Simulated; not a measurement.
# PdCs2I5Os, PBE: a self-consistent calculation at fixed positions

Program: an electronic-structure code (development build), plane waves with its own PAW datasets. The cell is a crystal's, with a point defect. It was generated, and needn't be a real material.

## Input

Lengths are in Å, energies in eV and positions fractional. Keys for the starting density, mixing and convergence are left out.

```yaml
crystal:
  lattice:
    - [-4.339152, 4.335131, 4.373885]
    - [4.407418, -4.440065, 4.542343]
    - [4.353251, 4.454164, -4.475946]
  atoms:
    - { symbol: Pd, position: [0.964143, 0.999123, 0.025595] }
    - { symbol: Cs, position: [0.743587, 0.25338, 0.533693] }
    - { symbol: Cs, position: [0.237932, 0.731101, 0.499307] }
    - { symbol: I, position: [0.831047, 0.805541, 0.616031] }
    - { symbol: I, position: [0.792126, 0.210415, 0.01557] }
    - { symbol: I, position: [0.162075, 0.148559, 0.381523] }
    - { symbol: I, position: [0.242758, 0.786991, 0.018405] }
    - { symbol: Os, position: [0.67089, 0.672765, 0.950232] }
    - { symbol: I, position: [0.348479, 0.332662, 0.971578] }
kpoints:
  mp_grid: { grid: [3, 3, 3], shift: [0.0, 0.5, 0.0] }
magnetization:
  spin_polarized: false
scf:
  occupations: { method: fermi_dirac }
  lower_state_search: "off"
hamiltonian:
  pseudopotentials: { kind: paw }
  xc: pbe
basis:
  ecutwfc: 420
```

## Result

- Free energy: -67261.8253 eV per cell, -7473.5361 eV per atom (its zero depends on the PAW datasets)
- Energy extrapolated to zero smearing: -67261.6048 eV per cell
- Valence electrons: 137
- k-points at the start of the run: 14
- Spin: not polarised

Electrons near each atom are the smooth valence density's integral over a sphere (radii in Å: Pd 1.40, Cs 1.40, I 1.40, Os 1.40). The spheres may overlap, only waves up to 11 Å⁻¹ are summed, and the values aren't ionic charges.

| Atom | Electrons |
|---|---|
| Pd 1 | 17.84 |
| Cs 2 | 6.69 |
| Cs 3 | 6.69 |
| I 4 | 15.13 |
| I 5 | 15.20 |
| I 6 | 15.35 |
| I 7 | 15.04 |
| Os 8 | 14.29 |
| I 9 | 15.00 |

Long-wave Fourier components of the smooth valence density, as its integral over the cell times exp(-iG·r), in electrons:

| h k l | d, Å | Re | Im |
|---|---|---|---|
| 0 1 -1 | 6.332 | 17.3 | 6.67 |
| 0 1 0 | 6.296 | 22.3 | 1.57 |
| 0 0 1 | 6.215 | 37.9 | 2.36 |
| 1 0 -1 | 6.201 | 13.8 | 9.47 |
| 1 -1 0 | 6.193 | 33.1 | 1.67 |
| 1 0 0 | 6.186 | 20.2 | 3.49 |
| 1 1 -1 | 4.457 | 41.3 | 12.7 |
| 1 -1 1 | 4.394 | 6.79 | 12.2 |
| 1 -1 -1 | 4.380 | 3.57 | 2.21 |
| 0 2 -1 | 3.665 | 9.69 | 12.2 |
| 1 1 -2 | 3.632 | 10.3 | 16.9 |
| 1 -2 1 | 3.627 | -2.36 | 1.33 |
| 0 1 -2 | 3.617 | -8.15 | 6.22 |
| 1 -2 0 | 3.616 | 0.33 | 2.95 |

This state isn't known to be the ground state.
